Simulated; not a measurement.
# NS2Cl6Sb, r2SCAN: a self-consistent calculation at fixed positions

Program: an electronic-structure code (development build), plane waves with its own PAW datasets. The cell is a slab in vacuum. It was generated, and needn't be a real material.

## Input

Lengths are in Å, energies in eV and positions fractional. Keys for the starting density, mixing and convergence are left out.

```yaml
crystal:
  lattice:
    - [6.973609, 0.0, 0.0]
    - [-1.034161, -7.067654, 0.0]
    - [0.0, 0.0, 20.11903089]
  atoms:
    - { symbol: "N", position: [0.26967, 0.727302, 0.49794713] }
    - { symbol: S, position: [0.377455, 0.636118, 0.54541609] }
    - { symbol: S, position: [0.166603, 0.834556, 0.44873339] }
    - { symbol: Cl, position: [0.936841, 0.075329, 0.57751444] }
    - { symbol: Cl, position: [0.612184, 0.390833, 0.42248556] }
    - { symbol: Sb, position: [0.767466, 0.232127, 0.49993051] }
    - { symbol: Cl, position: [0.841495, 0.517479, 0.5641582] }
    - { symbol: Cl, position: [0.490975, 0.16943, 0.56233556] }
    - { symbol: Cl, position: [0.058427, 0.301151, 0.43408112] }
    - { symbol: Cl, position: [0.69441, 0.939079, 0.43764351] }
kpoints:
  mp_grid: { grid: [3, 3, 1], shift: [0.5, 0.5, 0.0] }
magnetization:
  spin_polarized: false
scf:
  occupations: { method: fermi_dirac }
  lower_state_search: "off"
hamiltonian:
  pseudopotentials: { kind: paw }
  xc: r2scan
efield:
  axis: 3
  dipole_correction: true
basis:
  ecutwfc: 500
```

## Result

- Free energy: -15200.7197 eV per cell, -1520.0720 eV per atom (its zero depends on the PAW datasets)
- Energy extrapolated to zero smearing: -15200.7196 eV per cell
- Valence electrons: 74
- k-points at the start of the run: 5
- Spin: not polarised

Electrons near each atom are the smooth valence density's integral over a sphere (radii in Å: N 1.02, S 1.32, Cl 1.28, Sb 1.40). The spheres may overlap, only waves up to 11 Å⁻¹ are summed, and the values aren't ionic charges.

| Atom | Electrons |
|---|---|
| N 1 | 5.53 |
| S 2 | 6.05 |
| S 3 | 5.82 |
| Cl 4 | 6.24 |
| Cl 5 | 6.27 |
| Sb 6 | 13.28 |
| Cl 7 | 6.23 |
| Cl 8 | 6.28 |
| Cl 9 | 6.21 |
| Cl 10 | 6.21 |

Long-wave Fourier components of the smooth valence density, as its integral over the cell times exp(-iG·r), in electrons:

| h k l | d, Å | Re | Im |
|---|---|---|---|
| 0 0 1 | 20.119 | -68.4 | -0.35 |
| 0 0 2 | 10.059 | 53.5 | 0.58 |
| 0 1 0 | 7.068 | 1.46 | -15.7 |
| 1 0 0 | 6.900 | 1.71 | 15.7 |
| 0 0 3 | 6.706 | -33.7 | -0.62 |
| 0 1 1 | 6.668 | -1.20 | 14.8 |
| 0 1 -1 | 6.668 | -1.51 | 13.9 |
| 1 0 1 | 6.527 | -1.71 | -13.8 |
| 1 0 -1 | 6.527 | -1.18 | -15.0 |
| 0 1 2 | 5.783 | 0.70 | -11.2 |
| 0 1 -2 | 5.783 | 1.41 | -10.4 |
| 1 0 2 | 5.690 | 1.26 | 10.4 |
| 1 0 -2 | 5.690 | 0.28 | 11.6 |
| 1 -1 0 | 5.339 | -18.2 | 4.28 |

This state isn't known to be the ground state.
